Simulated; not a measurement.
# Al2H6, r2SCAN: a self-consistent calculation at fixed positions

Program: an electronic-structure code (development build), plane waves with its own PAW datasets. The cell matches entry 4343801 of the Crystallography Open Database, at 1.023 times its volume per atom.

## Input

Lengths are in Å, energies in eV and positions fractional. Keys for the starting density, mixing and convergence are left out.

```yaml
crystal:
  lattice:
    - [2.241452, 3.882302, 0.0]
    - [-2.241452, 3.882302, 0.0]
    - [0.0, -2.588201, 3.964286]
  atoms:
    - { symbol: Al, position: [0.0, 0.0, 0.0] }
    - { symbol: Al, position: [0.5, 0.5, 0.5] }
    - { symbol: H, position: [0.878, 0.622, 0.75] }
    - { symbol: H, position: [0.25, 0.878, 0.75] }
    - { symbol: H, position: [0.622, 0.25, 0.75] }
    - { symbol: H, position: [0.122, 0.378, 0.25] }
    - { symbol: H, position: [0.75, 0.122, 0.25] }
    - { symbol: H, position: [0.378, 0.75, 0.25] }
kpoints:
  mp_grid: { grid: [5, 5, 5], shift: [0.0, 0.0, 0.5] }
magnetization:
  spin_polarized: false
scf:
  occupations: { method: fermi_dirac }
  lower_state_search: "off"
hamiltonian:
  pseudopotentials: { kind: paw }
  xc: r2scan
basis:
  ecutwfc: 500
```

## Result

- Free energy: -1177.0257 eV per cell, -147.1282 eV per atom (its zero depends on the PAW datasets)
- Energy extrapolated to zero smearing: -1177.0257 eV per cell
- Valence electrons: 12
- k-points at the start of the run: 19
- Spin: not polarised

Electrons near each atom are the smooth valence density's integral over a sphere (radii in Å: Al 1.40, H 0.66). The spheres may overlap, only waves up to 11 Å⁻¹ are summed, and the values aren't ionic charges.

| Atom | Electrons |
|---|---|
| Al 1 | 2.39 |
| Al 2 | 2.39 |
| H 3 | 0.75 |
| H 4 | 0.75 |
| H 5 | 0.75 |
| H 6 | 0.75 |
| H 7 | 0.75 |
| H 8 | 0.75 |

Long-wave Fourier components of the smooth valence density, as its integral over the cell times exp(-iG·r), in electrons:

| h k l | d, Å | Re | Im |
|---|---|---|---|
| 1 0 -1 | 3.251 | 1.81 | 0.00 |
| 1 1 0 | 3.251 | 1.81 | 0.00 |
| 0 1 -1 | 3.251 | 1.81 | 0.00 |
| 1 1 -2 | 2.361 | -0.49 | 0.00 |
| 0 1 1 | 2.361 | -0.49 | 0.00 |
| 1 0 1 | 2.361 | -0.49 | 0.00 |
| 1 2 -1 | 2.241 | -1.72 | 0.00 |
| 1 -1 0 | 2.241 | -1.72 | 0.00 |
| 2 1 -1 | 2.241 | -1.72 | 0.00 |
| 0 0 2 | 1.982 | -3.29 | 0.00 |
| 1 2 0 | 1.951 | 2.42 | 0.00 |
| 2 1 0 | 1.951 | -2.42 | 0.00 |
| 2 1 -2 | 1.951 | 2.42 | 0.00 |
| 1 2 -2 | 1.951 | -2.42 | 0.00 |

This state isn't known to be the ground state.
